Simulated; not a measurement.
# Ho2Sb2, PBEsol +U: a self-consistent calculation at fixed positions

Program: an electronic-structure code (development build), plane waves with its own PAW datasets. The cell is a known structure type with other elements put in, at an estimated volume. It was generated, and needn't be a real material.

## Input

Lengths are in Å, energies in eV and positions fractional. Keys for the starting density, mixing and convergence are left out.

```yaml
crystal:
  lattice:
    - [6.20311249, 3.10155624, 3.10155624]
    - [3.10155624, 6.20311249, 3.10155624]
    - [3.10155624, 3.10155624, 6.20311249]
  atoms:
    - { symbol: Ho, position: [0.0, 0.0, 0.0], spin: 4.0 }
    - { symbol: Ho, position: [0.5, 0.5, 0.5], spin: -4.0 }
    - { symbol: Sb, position: [0.25, 0.25, 0.25] }
    - { symbol: Sb, position: [0.75, 0.75, 0.75] }
kpoints:
  mp_grid: { grid: [5, 5, 5], shift: [0.0, 0.0, 0.0] }
magnetization:
  spin_polarized: true
scf:
  occupations: { method: gaussian, width: 0.0415 }
hamiltonian:
  pseudopotentials: { kind: paw }
  xc: pbesol
  hubbard:
    projectors: all-electron-ortho-atomic
    sites: [{ species: Ho, l: f, u_eff: 7.0 }]
basis:
  ecutwfc: 420
```

## Result

- Free energy: -35234.8442 eV per cell, -8808.7111 eV per atom (its zero depends on the PAW datasets)
- Energy extrapolated to zero smearing: -35234.8439 eV per cell
- Valence electrons: 72
- k-points at the start of the run: 63 (the crystal's symmetry wasn't imposed)
- Spin: collinear
- Total spin moment of the cell: about 0.0 μB

Electrons near each atom are the smooth valence density's integral over a sphere (radii in Å: Ho 1.40, Sb 1.40). The spheres may overlap, only waves up to 11 Å⁻¹ are summed, and the values aren't ionic charges. The spin moments are the program's own, from other spheres that don't overlap.

| Atom | Electrons | Spin moment, μB |
|---|---|---|
| Ho 1 | 18.70 | 4.04 |
| Ho 2 | 18.70 | -4.04 |
| Sb 3 | 13.31 | 0.00 |
| Sb 4 | 13.31 | 0.00 |

Long-wave Fourier components of the smooth valence density, as its integral over the cell times exp(-iG·r), in electrons:

| h k l | d, Å | Re | Im |
|---|---|---|---|
| 0 1 1 | 3.581 | 9.31 | 0.00 |
| 1 0 1 | 3.581 | 9.31 | 0.00 |
| 1 1 0 | 3.581 | 9.31 | 0.00 |
| 2 2 2 | 3.581 | 9.32 | 0.00 |
| 2 1 1 | 3.102 | 45.5 | 0.00 |
| 1 1 2 | 3.102 | 45.5 | 0.00 |
| 1 2 1 | 3.102 | 45.5 | 0.00 |
| 0 1 -1 | 2.193 | 33.5 | 0.00 |
| 1 0 -1 | 2.193 | 33.5 | 0.00 |
| 1 -1 0 | 2.193 | 33.5 | 0.00 |
| 2 3 3 | 2.193 | 33.5 | 0.00 |
| 3 2 3 | 2.193 | 33.5 | 0.00 |
| 3 3 2 | 2.193 | 33.5 | 0.00 |
| 2 0 0 | 1.870 | 6.42 | 0.00 |

This state isn't known to be the ground state. An open f shell has many self-consistent states, and a run often ends in a higher one.
